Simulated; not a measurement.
# In3Mg3Nd3, r2SCAN: a self-consistent calculation at fixed positions

Program: an electronic-structure code (development build), plane waves with its own PAW datasets. The cell is a known structure type with other elements put in, then strained and with its atoms displaced. It was generated, and needn't be a real material.

## Input

Lengths are in Å, energies in eV and positions fractional. Keys for the starting density, mixing and convergence are left out.

```yaml
crystal:
  lattice:
    - [3.998734, 6.754118, -0.058181]
    - [-3.818988, 6.650342, -0.03573]
    - [-0.013602, -0.032849, 4.683761]
  atoms:
    - { symbol: In, position: [0.663058, 0.605725, 0.429238] }
    - { symbol: In, position: [0.371508, 0.339737, 0.465653] }
    - { symbol: Mg, position: [0.773058, 0.264942, 0.494175] }
    - { symbol: Mg, position: [0.195812, 0.991065, 0.521624] }
    - { symbol: Mg, position: [0.035942, 0.714809, 0.548803] }
    - { symbol: In, position: [0.027458, 0.976897, 0.982616] }
    - { symbol: Nd, position: [0.456174, 0.580274, 0.924294] }
    - { symbol: Nd, position: [0.589975, 0.993364, 0.070278] }
    - { symbol: Nd, position: [0.048323, 0.424428, 0.936093] }
kpoints:
  mp_grid: { grid: [3, 3, 4], shift: [0.0, 0.0, 0.0] }
magnetization:
  spin_polarized: false
scf:
  occupations: { method: methfessel_paxton, width: 0.2026 }
  lower_state_search: standard
hamiltonian:
  pseudopotentials: { kind: paw }
  xc: r2scan
basis:
  ecutwfc: 500
```

## Result

- Free energy: -44642.1727 eV per cell, -4960.2414 eV per atom (its zero depends on the PAW datasets)
- Energy extrapolated to zero smearing: -44642.0916 eV per cell
- Valence electrons: 111
- k-points at the start of the run: 19
- Spin: not polarised

Electrons near each atom are the smooth valence density's integral over a sphere (radii in Å: In 1.40, Mg 1.40, Nd 1.40). The spheres may overlap, only waves up to 11 Å⁻¹ are summed, and the values aren't ionic charges.

| Atom | Electrons |
|---|---|
| In 1 | 11.77 |
| In 2 | 11.66 |
| Mg 3 | 9.13 |
| Mg 4 | 8.98 |
| Mg 5 | 8.99 |
| In 6 | 11.63 |
| Nd 7 | 11.59 |
| Nd 8 | 11.45 |
| Nd 9 | 11.48 |

Long-wave Fourier components of the smooth valence density, as the integral over the cell of the density times exp(-iG·r), in electrons:

| h k l | d, Å | Re | Im |
|---|---|---|---|
| 1 0 0 | 6.831 | 0.60 | -2.51 |
| 1 1 0 | 6.700 | 9.56 | -0.83 |
| 0 1 0 | 6.674 | -6.64 | 0.16 |
| 0 0 1 | 4.683 | -7.14 | 2.10 |
| 2 1 0 | 3.923 | 11.6 | 0.18 |
| 1 -1 0 | 3.908 | 10.6 | -5.40 |
| 1 0 -1 | 3.884 | -5.73 | -10.8 |
| 1 1 -1 | 3.864 | -5.10 | -4.14 |
| 1 0 1 | 3.841 | 10.2 | 8.35 |
| 0 1 -1 | 3.838 | 11.4 | 8.53 |
| 1 2 0 | 3.834 | 10.6 | 3.21 |
| 0 1 1 | 3.830 | 6.80 | -0.01 |
| 1 1 1 | 3.814 | -5.53 | 7.35 |
| 2 0 0 | 3.415 | 13.2 | -14.9 |

This state isn't known to be the ground state. Spin polarisation was switched off, and a magnetic state may lie much lower.
